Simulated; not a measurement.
# Lu2GeBr6, PBE: a self-consistent calculation at fixed positions

Program: an electronic-structure code (development build), plane waves with its own PAW datasets. The cell is a known structure type with other elements put in, then strained and with its atoms displaced. It was generated, and needn't be a real material.

## Input

Lengths are in Å, energies in eV and positions fractional. Keys for the starting density, mixing and convergence are left out.

```yaml
crystal:
  lattice:
    - [0.019883, 5.269255, 5.194276]
    - [4.837178, -0.026014, 5.240172]
    - [4.781889, 5.259863, 0.029275]
  atoms:
    - { symbol: Lu, position: [0.216762, 0.232041, 0.268836] }
    - { symbol: Lu, position: [0.715803, 0.756557, 0.718417] }
    - { symbol: Ge, position: [0.041467, 0.020075, 0.967405] }
    - { symbol: Br, position: [0.741878, 0.262406, 0.256628] }
    - { symbol: Br, position: [0.227902, 0.815366, 0.229456] }
    - { symbol: Br, position: [0.217502, 0.809862, 0.711014] }
    - { symbol: Br, position: [0.75389, 0.216408, 0.734958] }
    - { symbol: Br, position: [0.302392, 0.203282, 0.776836] }
    - { symbol: Br, position: [0.799932, 0.766916, 0.246667] }
kpoints:
  mp_grid: { grid: [3, 3, 3], shift: [0.0, 0.5, 0.5] }
magnetization:
  spin_polarized: false
scf:
  occupations: { method: fermi_dirac }
  lower_state_search: "off"
hamiltonian:
  pseudopotentials: { kind: paw }
  xc: pbe
basis:
  ecutwfc: 420
```

## Result

- Free energy: -50461.9228 eV per cell, -5606.8803 eV per atom (its zero depends on the PAW datasets)
- Energy extrapolated to zero smearing: -50461.8275 eV per cell
- Valence electrons: 106
- k-points at the start of the run: 14
- Spin: not polarised

Electrons near each atom are the smooth valence density's integral over a sphere (radii in Å: Lu 1.40, Ge 1.40, Br 1.40). The spheres may overlap, only waves up to 11 Å⁻¹ are summed, and the values aren't ionic charges.

| Atom | Electrons |
|---|---|
| Lu 1 | 22.48 |
| Lu 2 | 22.49 |
| Ge 3 | 13.28 |
| Br 4 | 6.09 |
| Br 5 | 6.16 |
| Br 6 | 6.19 |
| Br 7 | 6.04 |
| Br 8 | 6.17 |
| Br 9 | 6.10 |

Long-wave Fourier components of the smooth valence density, as its integral over the cell times exp(-iG·r), in electrons:

| h k l | d, Å | Re | Im |
|---|---|---|---|
| 0 1 0 | 5.916 | 22.8 | -2.04 |
| 1 1 1 | 5.876 | 13.6 | -1.66 |
| 1 0 0 | 5.843 | 13.4 | -2.83 |
| 0 0 1 | 5.827 | 4.77 | 1.96 |
| 1 0 1 | 5.277 | -19.3 | -14.6 |
| 1 1 0 | 5.202 | -19.2 | -14.1 |
| 0 1 1 | 4.799 | -20.0 | -0.70 |
| 0 1 -1 | 3.711 | 39.4 | -5.83 |
| 2 1 1 | 3.699 | 36.3 | 18.1 |
| 1 -1 0 | 3.563 | 39.9 | -1.42 |
| 1 2 1 | 3.554 | 37.4 | 11.6 |
| 1 1 2 | 3.538 | 37.0 | 7.05 |
| 1 0 -1 | 3.501 | 38.1 | 2.78 |
| 1 -1 1 | 3.162 | 2.91 | -1.70 |

This state isn't known to be the ground state.
